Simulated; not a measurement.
# NdRbO2, r2SCAN: a self-consistent calculation at fixed positions

Program: an electronic-structure code (development build), plane waves with its own PAW datasets. The cell is strained, with displaced atoms. It was generated, and needn't be a real material.

## Input

Lengths are in Å, energies in eV and positions fractional. Keys for the starting density, mixing and convergence are left out.

```yaml
crystal:
  lattice:
    - [1.848123, 3.203454, -0.022656]
    - [-1.758393, 3.151648, -0.0903]
    - [0.091446, -2.235365, 6.654798]
  atoms:
    - { symbol: Nd, position: [0.493383, 0.506937, 0.506319] }
    - { symbol: Rb, position: [0.984371, 0.999276, 0.995044] }
    - { symbol: O, position: [0.217376, 0.212131, 0.65915] }
    - { symbol: O, position: [0.778425, 0.776512, 0.341341] }
kpoints:
  mp_grid: { grid: [6, 6, 3], shift: [0.5, 0.0, 0.5] }
magnetization:
  spin_polarized: false
scf:
  occupations: { method: fermi_dirac }
  lower_state_search: standard
hamiltonian:
  pseudopotentials: { kind: paw }
  xc: r2scan
basis:
  ecutwfc: 500
```

## Result

- Free energy: -11763.3970 eV per cell, -2940.8492 eV per atom (its zero depends on the PAW datasets)
- Energy extrapolated to zero smearing: -11763.2632 eV per cell
- Valence electrons: 35
- k-points at the start of the run: 54
- Spin: not polarised

Electrons near each atom are the smooth valence density's integral over a sphere (radii in Å: Nd 1.40, Rb 1.40, O 0.95). The spheres may overlap, only waves up to 11 Å⁻¹ are summed, and the values aren't ionic charges.

| Atom | Electrons |
|---|---|
| Nd 1 | 11.68 |
| Rb 2 | 7.49 |
| O 3 | 5.70 |
| O 4 | 5.67 |

Long-wave Fourier components of the smooth valence density, as its integral over the cell times exp(-iG·r), in electrons:

| h k l | d, Å | Re | Im |
|---|---|---|---|
| 0 0 1 | 6.611 | -10.6 | 0.68 |
| 0 0 2 | 3.305 | 7.87 | -0.29 |
| 1 1 -1 | 3.153 | -0.84 | 0.14 |
| 1 0 0 | 3.142 | -0.72 | 0.17 |
| 0 1 0 | 3.035 | -0.53 | 0.38 |
| 1 0 -1 | 3.010 | 2.18 | 0.69 |
| 0 1 -1 | 2.998 | 2.15 | -0.45 |
| 1 1 0 | 2.993 | 2.20 | -0.01 |
| 1 1 -2 | 2.719 | 15.7 | 0.93 |
| 1 0 1 | 2.692 | 15.4 | 0.54 |
| 0 1 1 | 2.568 | 14.4 | -0.12 |
| 0 1 -2 | 2.502 | 4.41 | -0.12 |
| 1 0 -2 | 2.460 | 4.44 | -0.38 |
| 1 1 1 | 2.436 | 4.40 | 0.90 |

This state isn't known to be the ground state.
